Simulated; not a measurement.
# Ru2Ga6, PBE: a self-consistent calculation at fixed positions

Program: an electronic-structure code (development build), plane waves with its own PAW datasets. The cell is a slab in vacuum. It was generated, and needn't be a real material.

## Input

Lengths are in Å, energies in eV and positions fractional. Keys for the starting density, mixing and convergence are left out.

```yaml
crystal:
  lattice:
    - [4.940361, 0.0, 0.0]
    - [0.002307, -8.509108, 0.0]
    - [0.0, 0.0, 11.706349]
  atoms:
    - { symbol: Ru, position: [0.307027, 0.641386, 0.194174] }
    - { symbol: Ru, position: [0.454635, 0.138462, 0.070003] }
    - { symbol: Ga, position: [0.25967, 0.420026, 0.040001] }
    - { symbol: Ga, position: [0.53658, 0.912713, 0.235503] }
    - { symbol: Ga, position: [0.799662, 0.636233, 0.122328] }
    - { symbol: Ga, position: [0.975015, 0.139113, 0.141857] }
    - { symbol: Ga, position: [0.237891, 0.839775, 0.033098] }
    - { symbol: Ga, position: [0.559644, 0.339475, 0.230508] }
kpoints:
  mp_grid: { grid: [4, 2, 1], shift: [0.0, 0.0, 0.0] }
magnetization:
  spin_polarized: false
scf:
  occupations: { method: fermi_dirac }
  lower_state_search: "off"
hamiltonian:
  pseudopotentials: { kind: paw }
  xc: pbe
basis:
  ecutwfc: 420
```

## Result

- Free energy: -34450.5516 eV per cell, -4306.3190 eV per atom (its zero depends on the PAW datasets)
- Energy extrapolated to zero smearing: -34450.4415 eV per cell
- Valence electrons: 110
- k-points at the start of the run: 6
- Spin: not polarised

Electrons near each atom are the smooth valence density's integral over a sphere (radii in Å: Ru 1.40, Ga 1.40). The spheres may overlap, only waves up to 11 Å⁻¹ are summed, and the values aren't ionic charges.

| Atom | Electrons |
|---|---|
| Ru 1 | 15.03 |
| Ru 2 | 15.00 |
| Ga 3 | 11.82 |
| Ga 4 | 11.75 |
| Ga 5 | 11.81 |
| Ga 6 | 11.83 |
| Ga 7 | 11.77 |
| Ga 8 | 11.77 |

Long-wave Fourier components of the smooth valence density, as the integral over the cell of the density times exp(-iG·r), in electrons:

| h k l | d, Å | Re | Im |
|---|---|---|---|
| 0 0 1 | 11.706 | 63.4 | -70.4 |
| 0 1 0 | 8.509 | -0.22 | 0.49 |
| 0 1 1 | 6.883 | 2.76 | -0.26 |
| 0 1 -1 | 6.883 | -1.02 | -3.51 |
| 0 0 2 | 5.853 | -5.69 | -57.7 |
| 1 0 0 | 4.940 | -23.9 | -19.4 |
| 0 1 2 | 4.822 | 2.22 | -3.68 |
| 0 1 -2 | 4.822 | 4.41 | -5.92 |
| 1 0 1 | 4.552 | -8.39 | 0.05 |
| 1 0 -1 | 4.552 | -2.74 | -38.7 |
| 1 1 0 | 4.273 | 2.99 | 7.10 |
| 1 -1 0 | 4.272 | -8.63 | -1.02 |
| 0 2 0 | 4.255 | -6.60 | -7.67 |
| 1 1 1 | 4.014 | 0.26 | -0.23 |

This state isn't known to be the ground state.
